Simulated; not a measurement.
# SrNiTe6, ωPBEh: a self-consistent calculation at fixed positions

Program: an electronic-structure code (development build), plane waves with its own PAW datasets. The cell is a known structure type with other elements put in, at an estimated volume. It was generated, and needn't be a real material.

## Input

Lengths are in Å, energies in eV and positions fractional. Keys for the starting density, mixing and convergence are left out.

```yaml
crystal:
  lattice:
    - [4.636334, 2.676792, 2.908254]
    - [-4.636334, 2.676792, 2.908254]
    - [0.0, -5.353583, 2.908254]
  atoms:
    - { symbol: Sr, position: [0.5, 0.5, 0.5] }
    - { symbol: Ni, position: [0.0, 0.0, 0.0] }
    - { symbol: Te, position: [0.276, 0.916, 0.276] }
    - { symbol: Te, position: [0.276, 0.276, 0.916] }
    - { symbol: Te, position: [0.916, 0.276, 0.276] }
    - { symbol: Te, position: [0.724, 0.084, 0.724] }
    - { symbol: Te, position: [0.084, 0.724, 0.724] }
    - { symbol: Te, position: [0.724, 0.724, 0.084] }
kpoints:
  mp_grid: { grid: [2, 2, 2], shift: [0, 0, 0] }
magnetization:
  spin_polarized: false
scf:
  occupations: { method: cold, width: 0.0213 }
hamiltonian:
  pseudopotentials: { kind: paw }
  xc: wpbeh
basis:
  ecutwfc: 420
```

## Result

The hybrid ran on the mesh above. Its free energy and density were then corrected to a 3×3×3 mesh, by adding the change that a PBE run showed between the two meshes.

- Free energy: -51270.2182 eV per cell, -6408.7773 eV per atom (its zero depends on the PAW datasets)
- Valence electrons: 124
- k-points at the start of the run: 4
- Spin: not polarised

Electrons near each atom are the smooth valence density's integral over a sphere (radii in Å: Sr 1.40, Ni 1.38, Te 1.40). The spheres may overlap, only waves up to 11 Å⁻¹ are summed, and the values aren't ionic charges.

| Atom | Electrons |
|---|---|
| Sr 1 | 8.00 |
| Ni 2 | 18.81 |
| Te 3 | 14.09 |
| Te 4 | 14.09 |
| Te 5 | 14.09 |
| Te 6 | 14.09 |
| Te 7 | 14.09 |
| Te 8 | 14.09 |

Long-wave Fourier components of the smooth valence density, as its integral over the cell times exp(-iG·r), in electrons:

| h k l | d, Å | Re | Im |
|---|---|---|---|
| 0 1 0 | 5.909 | 23.5 | 0.00 |
| 0 0 1 | 5.909 | 23.5 | 0.00 |
| 1 0 0 | 5.909 | 23.5 | 0.00 |
| 0 1 -1 | 4.636 | 15.7 | 0.00 |
| 1 0 -1 | 4.636 | 15.7 | 0.00 |
| 1 -1 0 | 4.636 | 15.7 | 0.00 |
| 0 1 1 | 3.833 | 15.5 | 0.00 |
| 1 0 1 | 3.833 | 15.5 | 0.00 |
| 1 1 0 | 3.833 | 15.5 | 0.00 |
| 1 1 -1 | 3.647 | 32.4 | 0.00 |
| 1 -1 1 | 3.647 | 32.4 | 0.00 |
| 1 -1 -1 | 3.647 | 32.4 | 0.00 |
| 0 2 0 | 2.954 | -7.98 | 0.00 |
| 0 0 2 | 2.954 | -7.98 | 0.00 |

This state isn't known to be the ground state.
